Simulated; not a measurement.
# BaY2NiO4, r2SCAN: a self-consistent calculation at fixed positions

Program: an electronic-structure code (development build), plane waves with its own PAW datasets. The cell is a crystal's, with a point defect. It was generated, and needn't be a real material.

## Input

Lengths are in Å, energies in eV and positions fractional. Keys for the starting density, mixing and convergence are left out.

```yaml
crystal:
  lattice:
    - [0.000871, 5.804589, 0.007932]
    - [3.789598, 0.000568, 0.002187]
    - [1.891942, 2.894784, -5.706671]
  atoms:
    - { symbol: Ba, position: [0.481928, 0.036915, 0.990295] }
    - { symbol: "Y", position: [0.198969, 0.196344, 0.583138] }
    - { symbol: "Y", position: [0.809375, 0.865837, 0.395084] }
    - { symbol: Ni, position: [0.987199, 0.451512, 0.014427] }
    - { symbol: O, position: [0.367129, 0.638513, 0.703883] }
    - { symbol: O, position: [0.630357, 0.313223, 0.295276] }
    - { symbol: O, position: [0.084656, 0.325829, 0.296409] }
    - { symbol: O, position: [0.004362, 0.00976, 0.019484] }
kpoints:
  mp_grid: { grid: [4, 5, 3], shift: [0.0, 0.5, 0.0] }
magnetization:
  spin_polarized: false
scf:
  occupations: { method: gaussian, width: 0.1678 }
  lower_state_search: "off"
hamiltonian:
  pseudopotentials: { kind: paw }
  xc: r2scan
basis:
  ecutwfc: 500
```

## Result

- Free energy: -21812.2713 eV per cell, -2726.5339 eV per atom (its zero depends on the PAW datasets)
- Energy extrapolated to zero smearing: -21812.2425 eV per cell
- Valence electrons: 74
- k-points at the start of the run: 31
- Spin: not polarised

Electrons near each atom are the smooth valence density's integral over a sphere (radii in Å: Ba 1.40, Y 1.40, Ni 1.38, O 0.95). The spheres may overlap, only waves up to 11 Å⁻¹ are summed, and the values aren't ionic charges.

| Atom | Electrons |
|---|---|
| Ba 1 | 7.39 |
| Y 2 | 8.91 |
| Y 3 | 9.24 |
| Ni 4 | 18.50 |
| O 5 | 5.66 |
| O 6 | 5.74 |
| O 7 | 5.75 |
| O 8 | 5.89 |

Long-wave Fourier components of the smooth valence density, as its integral over the cell times exp(-iG·r), in electrons:

| h k l | d, Å | Re | Im |
|---|---|---|---|
| 0 0 1 | 5.712 | 10.1 | -8.05 |
| 1 0 0 | 5.181 | 18.0 | -2.53 |
| 1 0 1 | 5.169 | 25.0 | -5.59 |
| 0 1 0 | 3.598 | -5.79 | -12.2 |
| 0 1 1 | 3.596 | -14.6 | -2.59 |
| 1 0 -1 | 3.188 | 1.93 | 7.93 |
| 1 0 2 | 3.180 | 5.83 | -0.21 |
| 1 1 1 | 3.174 | -3.92 | -2.18 |
| 1 -1 0 | 3.173 | -3.81 | 8.78 |
| 2 0 1 | 2.902 | 17.9 | 0.16 |
| 0 0 2 | 2.856 | 13.0 | -0.11 |
| 1 1 0 | 2.777 | -12.2 | -4.53 |
| 1 -1 -1 | 2.774 | -16.2 | -1.52 |
| 1 -1 1 | 2.773 | -20.6 | 0.35 |

This state isn't known to be the ground state.
